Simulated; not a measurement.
# B8Ag4, PBE: a self-consistent calculation at fixed positions

Program: an electronic-structure code (development build), plane waves with its own PAW datasets. The cell is disordered. It was generated, and needn't be a real material.

## Input

Lengths are in Å, energies in eV and positions fractional. Keys for the starting density, mixing and convergence are left out.

```yaml
crystal:
  lattice:
    - [4.819903, 0.12544, -0.813851]
    - [-0.281155, 3.826954, 0.97843]
    - [0.33056, 0.177433, 6.028887]
  atoms:
    - { symbol: B, position: [0.354872, 0.529338, 0.926823] }
    - { symbol: B, position: [0.17773, 0.42143, 0.676301] }
    - { symbol: B, position: [0.051632, 0.852026, 0.535152] }
    - { symbol: B, position: [0.882567, 0.190481, 0.132731] }
    - { symbol: B, position: [0.243834, 0.116851, 0.193505] }
    - { symbol: B, position: [0.637711, 0.29316, 0.887913] }
    - { symbol: B, position: [0.869178, 0.181736, 0.596664] }
    - { symbol: B, position: [0.728143, 0.913292, 0.384974] }
    - { symbol: Ag, position: [0.844365, 0.786774, 0.927366] }
    - { symbol: Ag, position: [0.440812, 0.013253, 0.650981] }
    - { symbol: Ag, position: [0.603272, 0.440823, 0.284743] }
    - { symbol: Ag, position: [0.120115, 0.556834, 0.303284] }
kpoints:
  mp_grid: { grid: [4, 5, 3], shift: [0.5, 0.0, 0.5] }
magnetization:
  spin_polarized: false
scf:
  occupations: { method: fermi_dirac }
  lower_state_search: "off"
hamiltonian:
  pseudopotentials: { kind: paw }
  xc: pbe
basis:
  ecutwfc: 420
```

## Result

- Free energy: -31592.1432 eV per cell, -2632.6786 eV per atom (its zero depends on the PAW datasets)
- Energy extrapolated to zero smearing: -31592.0789 eV per cell
- Valence electrons: 100
- k-points at the start of the run: 30
- Spin: not polarised

Electrons near each atom are the smooth valence density's integral over a sphere (radii in Å: B 1.15, Ag 1.40). The spheres may overlap, only waves up to 11 Å⁻¹ are summed, and the values aren't ionic charges.

| Atom | Electrons |
|---|---|
| B 1 | 2.98 |
| B 2 | 3.16 |
| B 3 | 3.33 |
| B 4 | 3.37 |
| B 5 | 2.92 |
| B 6 | 3.05 |
| B 7 | 3.25 |
| B 8 | 3.25 |
| Ag 9 | 18.73 |
| Ag 10 | 18.89 |
| Ag 11 | 19.03 |
| Ag 12 | 19.01 |

Long-wave Fourier components of the smooth valence density, as its integral over the cell times exp(-iG·r), in electrons:

| h k l | d, Å | Re | Im |
|---|---|---|---|
| 0 0 1 | 5.790 | -4.57 | -10.1 |
| 1 0 0 | 4.851 | -3.78 | 6.54 |
| 1 0 -1 | 3.899 | 11.2 | 20.7 |
| 0 1 0 | 3.805 | -7.77 | 8.19 |
| 0 1 1 | 3.653 | -5.99 | 43.4 |
| 1 0 1 | 3.561 | 9.30 | 7.37 |
| 1 -1 -1 | 3.093 | 19.4 | 0.17 |
| 1 -1 0 | 3.083 | -3.71 | -12.8 |
| 1 1 0 | 2.912 | -10.8 | 15.1 |
| 0 0 2 | 2.895 | -16.2 | 9.52 |
| 0 1 -1 | 2.853 | 3.66 | -20.8 |
| 1 1 1 | 2.770 | 3.77 | -11.5 |
| 0 1 2 | 2.668 | 3.43 | -11.8 |
| 1 0 -2 | 2.593 | 19.6 | -4.49 |

This state isn't known to be the ground state.
